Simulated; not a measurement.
# Pt5Eu2P2, PBE: a self-consistent calculation at fixed positions

Program: an electronic-structure code (development build), plane waves with its own PAW datasets. The cell is a crystal's, with a point defect. It was generated, and needn't be a real material.

## Input

Lengths are in Å, energies in eV and positions fractional. Keys for the starting density, mixing and convergence are left out.

```yaml
crystal:
  lattice:
    - [5.715283, 0.01488, 0.00258]
    - [0.01488, 5.70016, 0.016126]
    - [0.002435, 0.015217, 5.415869]
  atoms:
    - { symbol: Pt, position: [0.029395, 0.513685, 0.204141] }
    - { symbol: Pt, position: [0.522191, 0.967725, 0.889048] }
    - { symbol: Pt, position: [0.230643, 0.236019, 0.508937] }
    - { symbol: Pt, position: [0.251142, 0.752869, 0.508186] }
    - { symbol: Pt, position: [0.749283, 0.235, 0.533607] }
    - { symbol: Eu, position: [0.008052, 0.97902, 0.964301] }
    - { symbol: Eu, position: [0.499681, 0.50089, 0.978143] }
    - { symbol: P, position: [0.992806, 0.498309, 0.669653] }
    - { symbol: P, position: [0.536499, 0.028344, 0.228503] }
kpoints:
  mp_grid: { grid: [3, 3, 4], shift: [0.5, 0.5, 0.0] }
magnetization:
  spin_polarized: false
scf:
  occupations: { method: fermi_dirac }
  lower_state_search: "off"
hamiltonian:
  pseudopotentials: { kind: paw }
  xc: pbe
basis:
  ecutwfc: 420
```

## Result

- Free energy: -81650.5807 eV per cell, -9072.2867 eV per atom (its zero depends on the PAW datasets)
- Energy extrapolated to zero smearing: -81649.6984 eV per cell
- Valence electrons: 134
- k-points at the start of the run: 19
- Spin: not polarised

Electrons near each atom are the smooth valence density's integral over a sphere (radii in Å: Pt 1.40, Eu 1.40, P 1.39). The spheres may overlap, only waves up to 11 Å⁻¹ are summed, and the values aren't ionic charges.

| Atom | Electrons |
|---|---|
| Pt 1 | 17.16 |
| Pt 2 | 17.64 |
| Pt 3 | 17.23 |
| Pt 4 | 17.16 |
| Pt 5 | 17.22 |
| Eu 6 | 14.79 |
| Eu 7 | 14.79 |
| P 8 | 5.48 |
| P 9 | 6.06 |

Long-wave Fourier components of the smooth valence density, as its integral over the cell times exp(-iG·r), in electrons:

| h k l | d, Å | Re | Im |
|---|---|---|---|
| 1 0 0 | 5.715 | 1.72 | -15.8 |
| 0 1 0 | 5.700 | 2.62 | -9.64 |
| 0 0 1 | 5.416 | -3.50 | 4.53 |
| 1 1 0 | 4.046 | 5.84 | 2.89 |
| 1 -1 0 | 4.025 | -21.3 | 5.34 |
| 0 1 1 | 3.937 | 6.43 | 34.0 |
| 1 0 1 | 3.933 | -13.9 | -1.33 |
| 1 0 -1 | 3.929 | -5.49 | 28.3 |
| 0 1 -1 | 3.915 | 3.53 | -0.55 |
| 1 1 1 | 3.249 | 1.22 | 12.5 |
| 1 -1 -1 | 3.236 | 21.1 | -5.28 |
| 1 1 -1 | 3.234 | -7.04 | -6.66 |
| 1 -1 1 | 3.226 | 19.0 | 5.99 |
| 2 0 0 | 2.858 | 10.0 | -10.6 |

This state isn't known to be the ground state.
